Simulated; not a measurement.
# O6V2B2, PBE: a self-consistent calculation at fixed positions

Program: an electronic-structure code (development build), plane waves with its own PAW datasets. The cell is strained, with displaced atoms. It was generated, and needn't be a real material.

## Input

Lengths are in Å, energies in eV and positions fractional. Keys for the starting density, mixing and convergence are left out.

```yaml
crystal:
  lattice:
    - [2.23782, 3.922597, 0.040506]
    - [-2.308995, 3.96369, 0.032889]
    - [-2.277298, 1.379279, 4.647442]
  atoms:
    - { symbol: O, position: [0.949545, 0.506093, 0.748683] }
    - { symbol: O, position: [0.541305, 0.206836, 0.745921] }
    - { symbol: O, position: [0.259756, 0.800181, 0.757853] }
    - { symbol: O, position: [0.056915, 0.482108, 0.258472] }
    - { symbol: O, position: [0.435652, 0.804805, 0.252478] }
    - { symbol: O, position: [0.726393, 0.211401, 0.252159] }
    - { symbol: V, position: [0.00419, 0.988408, 0.002531] }
    - { symbol: V, position: [0.49083, 0.011219, 0.494413] }
    - { symbol: B, position: [0.247139, 0.492769, 0.762654] }
    - { symbol: B, position: [0.728311, 0.503425, 0.248856] }
kpoints:
  mp_grid: { grid: [5, 5, 4], shift: [0.5, 0.5, 0.5] }
magnetization:
  spin_polarized: false
scf:
  occupations: { method: fermi_dirac }
  lower_state_search: "off"
hamiltonian:
  pseudopotentials: { kind: paw }
  xc: pbe
basis:
  ecutwfc: 420
```

## Result

- Free energy: -9547.3738 eV per cell, -954.7374 eV per atom (its zero depends on the PAW datasets)
- Energy extrapolated to zero smearing: -9547.1845 eV per cell
- Valence electrons: 68
- k-points at the start of the run: 50
- Spin: not polarised

Electrons near each atom are the smooth valence density's integral over a sphere (radii in Å: O 0.95, V 1.40, B 1.15). The spheres may overlap, only waves up to 11 Å⁻¹ are summed, and the values aren't ionic charges.

| Atom | Electrons |
|---|---|
| O 1 | 5.98 |
| O 2 | 5.95 |
| O 3 | 5.92 |
| O 4 | 5.91 |
| O 5 | 5.96 |
| O 6 | 6.00 |
| V 7 | 12.95 |
| V 8 | 13.31 |
| B 9 | 5.48 |
| B 10 | 5.34 |

Long-wave Fourier components of the smooth valence density, as the integral over the cell of the density times exp(-iG·r), in electrons:

| h k l | d, Å | Re | Im |
|---|---|---|---|
| 0 0 1 | 4.638 | -0.19 | -0.50 |
| 0 1 1 | 3.824 | -0.55 | 1.23 |
| 1 0 0 | 3.775 | -1.20 | -1.75 |
| 1 1 0 | 3.774 | -0.07 | 0.49 |
| 1 1 1 | 3.458 | 12.1 | -0.21 |
| 0 1 0 | 3.438 | 11.1 | -0.59 |
| 1 0 -1 | 3.389 | 11.8 | -0.70 |
| 0 1 2 | 2.625 | 19.7 | 0.48 |
| 1 0 1 | 2.615 | 19.4 | 0.52 |
| 1 1 -1 | 2.584 | 19.9 | 0.43 |
| 0 0 2 | 2.319 | -9.98 | 1.09 |
| 1 1 2 | 2.294 | 0.25 | -0.12 |
| 1 2 1 | 2.293 | 5.24 | 0.80 |
| 1 -1 -1 | 2.273 | 4.75 | -0.46 |

This state isn't known to be the ground state.
